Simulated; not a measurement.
# Mg6Sb4, r2SCAN: a self-consistent calculation at fixed positions

Program: an electronic-structure code (development build), plane waves with its own PAW datasets. The cell is strained, with displaced atoms. It was generated, and needn't be a real material.

## Input

Lengths are in Å, energies in eV and positions fractional. Keys for the starting density, mixing and convergence are left out.

```yaml
crystal:
  lattice:
    - [6.633146, 3.803114, -0.023638]
    - [-2.247373, 3.86603, 0.001041]
    - [-0.019509, -0.009363, 7.014794]
  atoms:
    - { symbol: Mg, position: [0.162663, 0.464554, 0.627694] }
    - { symbol: Mg, position: [0.664886, 0.003587, 0.631443] }
    - { symbol: Mg, position: [0.332173, 0.987232, 0.351992] }
    - { symbol: Mg, position: [0.836571, 0.520317, 0.367079] }
    - { symbol: Sb, position: [0.183469, 0.486433, 0.236956] }
    - { symbol: Sb, position: [0.656444, 0.975259, 0.236085] }
    - { symbol: Sb, position: [0.343323, 0.996365, 0.764622] }
    - { symbol: Sb, position: [0.840501, 0.489696, 0.769835] }
    - { symbol: Mg, position: [0.00149, 0.000852, 0.994327] }
    - { symbol: Mg, position: [0.496361, 0.488466, 0.987219] }
kpoints:
  mp_grid: { grid: [3, 4, 3], shift: [0.0, 0.5, 0.0] }
magnetization:
  spin_polarized: false
scf:
  occupations: { method: fermi_dirac }
  lower_state_search: "off"
hamiltonian:
  pseudopotentials: { kind: paw }
  xc: r2scan
basis:
  ecutwfc: 500
```

## Result

- Free energy: -37559.1895 eV per cell, -3755.9189 eV per atom (its zero depends on the PAW datasets)
- Energy extrapolated to zero smearing: -37559.1875 eV per cell
- Valence electrons: 120
- k-points at the start of the run: 18
- Spin: not polarised

Electrons near each atom are the smooth valence density's integral over a sphere (radii in Å: Mg 1.40, Sb 1.40). The spheres may overlap, only waves up to 11 Å⁻¹ are summed, and the values aren't ionic charges.

| Atom | Electrons |
|---|---|
| Mg 1 | 9.05 |
| Mg 2 | 9.06 |
| Mg 3 | 9.14 |
| Mg 4 | 9.00 |
| Sb 5 | 13.42 |
| Sb 6 | 13.40 |
| Sb 7 | 13.40 |
| Sb 8 | 13.39 |
| Mg 9 | 8.69 |
| Mg 10 | 8.74 |

Long-wave Fourier components of the smooth valence density, as its integral over the cell times exp(-iG·r), in electrons:

| h k l | d, Å | Re | Im |
|---|---|---|---|
| 1 0 0 | 7.646 | -1.93 | -1.35 |
| 0 0 1 | 7.015 | -0.79 | 0.17 |
| 1 0 -1 | 5.185 | 1.22 | -1.69 |
| 1 0 1 | 5.153 | -2.31 | 1.03 |
| 0 1 0 | 4.472 | 0.19 | -0.62 |
| 1 -1 0 | 3.870 | -19.3 | 2.49 |
| 1 1 0 | 3.850 | -25.4 | -1.33 |
| 2 0 0 | 3.823 | -19.4 | 1.81 |
| 0 1 1 | 3.772 | 4.12 | -0.74 |
| 0 1 -1 | 3.770 | -3.56 | 0.10 |
| 0 0 2 | 3.507 | -28.6 | 2.39 |
| 1 -1 -1 | 3.394 | 7.17 | 0.76 |
| 1 -1 1 | 3.384 | 36.2 | -3.77 |
| 1 1 -1 | 3.379 | 9.44 | -1.89 |

This state isn't known to be the ground state.
